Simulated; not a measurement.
# Na3F3O3Mo, PBE: a self-consistent calculation at fixed positions

Program: an electronic-structure code (development build), plane waves with its own PAW datasets. The cell is strained, with displaced atoms. It was generated, and needn't be a real material.

## Input

Lengths are in Å, energies in eV and positions fractional. Keys for the starting density, mixing and convergence are left out.

```yaml
crystal:
  lattice:
    - [0.026755, -3.348928, 4.664778]
    - [2.725376, -1.730838, -4.607181]
    - [5.896359, -0.010995, 0.026139]
  atoms:
    - { symbol: Na, position: [0.230818, 0.436757, 0.334419] }
    - { symbol: F, position: [0.812096, 0.94638, 0.694809] }
    - { symbol: F, position: [0.365452, 0.179412, 0.696083] }
    - { symbol: F, position: [0.140567, 0.486829, 0.683161] }
    - { symbol: O, position: [0.24111, 0.136027, 0.163436] }
    - { symbol: O, position: [0.678733, 0.940991, 0.145865] }
    - { symbol: O, position: [0.900612, 0.593331, 0.144035] }
    - { symbol: Mo, position: [0.992264, 0.997201, 0.009544] }
    - { symbol: Na, position: [0.736701, 0.461054, 0.79083] }
    - { symbol: Na, position: [0.520533, 0.030074, 0.459385] }
kpoints:
  mp_grid: { grid: [4, 5, 4], shift: [0.5, 0.0, 0.5] }
magnetization:
  spin_polarized: false
scf:
  occupations: { method: fermi_dirac }
  lower_state_search: "off"
hamiltonian:
  pseudopotentials: { kind: paw }
  xc: pbe
basis:
  ecutwfc: 420
```

## Result

- Free energy: -13551.1729 eV per cell, -1355.1173 eV per atom (its zero depends on the PAW datasets)
- Energy extrapolated to zero smearing: -13551.1729 eV per cell
- Valence electrons: 80
- k-points at the start of the run: 40
- Spin: not polarised

Electrons near each atom are the smooth valence density's integral over a sphere (radii in Å: Na 1.40, F 0.96, O 0.95, Mo 1.40). The spheres may overlap, only waves up to 11 Å⁻¹ are summed, and the values aren't ionic charges.

| Atom | Electrons |
|---|---|
| Na 1 | 8.36 |
| F 2 | 6.71 |
| F 3 | 6.71 |
| F 4 | 6.72 |
| O 5 | 5.72 |
| O 6 | 5.71 |
| O 7 | 5.70 |
| Mo 8 | 13.85 |
| Na 9 | 8.34 |
| Na 10 | 8.38 |

Long-wave Fourier components of the smooth valence density, as its integral over the cell times exp(-iG·r), in electrons:

| h k l | d, Å | Re | Im |
|---|---|---|---|
| 0 0 1 | 4.904 | 3.61 | 3.03 |
| 1 0 0 | 4.770 | 7.64 | 0.34 |
| 0 1 1 | 4.667 | 9.69 | 0.34 |
| 1 -1 0 | 4.635 | 8.54 | 0.84 |
| 1 0 1 | 4.133 | 8.26 | 8.80 |
| 0 1 0 | 4.096 | 9.13 | -9.11 |
| 1 -1 -1 | 4.088 | 8.28 | -7.60 |
| 1 0 -1 | 2.981 | 21.0 | 7.67 |
| 0 1 2 | 2.944 | 20.2 | -5.01 |
| 1 -1 1 | 2.931 | 18.9 | -7.47 |
| 1 1 1 | 2.888 | 13.3 | -3.19 |
| 2 -1 0 | 2.870 | 15.5 | 0.36 |
| 1 -2 -1 | 2.813 | 14.9 | -2.83 |
| 1 -1 -2 | 2.530 | -0.98 | 6.50 |

This state isn't known to be the ground state.
